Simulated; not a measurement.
# Sr2F12Cr2, PBE +U: a self-consistent calculation at fixed positions

Program: an electronic-structure code (development build), plane waves with its own PAW datasets. The cell matches entry 1525279 of the Crystallography Open Database, at 1.042 times its volume per atom.

## Input

Lengths are in Å, energies in eV and positions fractional. Keys for the starting density, mixing and convergence are left out.

```yaml
crystal:
  lattice:
    - [3.60352298, -2.08049341, 4.63844221]
    - [-3.60352298, 2.08049341, 2.3192211]
    - [3.60352298, 6.24148023, 0.0]
  atoms:
    - { symbol: Sr, position: [0.0, 0.5, 0.5] }
    - { symbol: Sr, position: [0.5, 0.5, 0.0] }
    - { symbol: F, position: [0.263, 0.888, 0.0] }
    - { symbol: F, position: [0.763, 0.888, 0.5] }
    - { symbol: F, position: [0.0755, 0.263, 0.1875] }
    - { symbol: F, position: [0.5755, 0.263, 0.6875] }
    - { symbol: F, position: [0.0755, 0.263, 0.8125] }
    - { symbol: F, position: [0.5755, 0.263, 0.3125] }
    - { symbol: F, position: [0.237, 0.112, 0.5] }
    - { symbol: F, position: [0.737, 0.112, 0.0] }
    - { symbol: F, position: [0.4245, 0.737, 0.6875] }
    - { symbol: F, position: [0.9245, 0.737, 0.1875] }
    - { symbol: F, position: [0.4245, 0.737, 0.3125] }
    - { symbol: F, position: [0.9245, 0.737, 0.8125] }
    - { symbol: Cr, position: [0.0, 0.0, 0.0], spin: 3.0 }
    - { symbol: Cr, position: [0.5, 0.0, 0.5], spin: 3.0 }
kpoints:
  mp_grid: { grid: [3, 4, 3], shift: [0.5, 0.5, 0.5] }
magnetization:
  spin_polarized: true
scf:
  occupations: { method: fermi_dirac }
hamiltonian:
  pseudopotentials: { kind: paw }
  xc: pbe
  hubbard: { projectors: atomic, sites: [{ species: Cr, l: d, u_eff: 5.0 }] }
basis:
  ecutwfc: 420
```

## Result

- Free energy: -23549.2329 eV per cell, -1471.8271 eV per atom (its zero depends on the PAW datasets)
- Energy extrapolated to zero smearing: -23549.2255 eV per cell
- Valence electrons: 132
- k-points at the start of the run: 18 (the crystal's symmetry wasn't imposed)
- Spin: collinear
- Total spin moment of the cell: about 4.0 μB

Electrons near each atom are the smooth valence density's integral over a sphere (radii in Å: Sr 1.40, F 0.96, Cr 1.40). The spheres may overlap, only waves up to 11 Å⁻¹ are summed, and the values aren't ionic charges. The spin moments are the program's own, from other spheres that don't overlap.

| Atom | Electrons | Spin moment, μB |
|---|---|---|
| Sr 1 | 7.91 | 0.00 |
| Sr 2 | 7.91 | 0.00 |
| F 3 | 6.72 | -0.03 |
| F 4 | 6.72 | -0.03 |
| F 5 | 6.73 | -0.01 |
| F 6 | 6.72 | -0.03 |
| F 7 | 6.72 | -0.03 |
| F 8 | 6.73 | -0.01 |
| F 9 | 6.72 | -0.03 |
| F 10 | 6.72 | -0.03 |
| F 11 | 6.73 | -0.01 |
| F 12 | 6.72 | -0.03 |
| F 13 | 6.72 | -0.03 |
| F 14 | 6.73 | -0.01 |
| Cr 15 | 15.15 | 1.72 |
| Cr 16 | 15.15 | 1.72 |

Long-wave Fourier components of the smooth valence density, as its integral over the cell times exp(-iG·r), in electrons:

| h k l | d, Å | Re | Im |
|---|---|---|---|
| 1 0 1 | 4.646 | 24.3 | 0.00 |
| 0 1 0 | 4.646 | 24.3 | 0.00 |
| 1 0 -1 | 4.646 | 24.3 | 0.00 |
| 0 1 -1 | 3.905 | 0.06 | 0.00 |
| 0 1 1 | 3.905 | -0.06 | 0.00 |
| 1 -1 1 | 3.603 | 21.3 | 0.00 |
| 0 0 2 | 3.603 | 21.3 | 0.00 |
| 1 -1 -1 | 3.603 | 21.3 | 0.00 |
| 1 0 2 | 3.100 | -0.05 | 0.00 |
| 1 0 -2 | 3.100 | 0.05 | 0.00 |
| 2 0 0 | 3.039 | 31.7 | 0.00 |
| 1 1 -1 | 3.039 | 31.6 | 0.00 |
| 1 1 1 | 3.039 | 31.6 | 0.00 |
| 2 -1 0 | 2.847 | 27.5 | 0.00 |

This state isn't known to be the ground state.
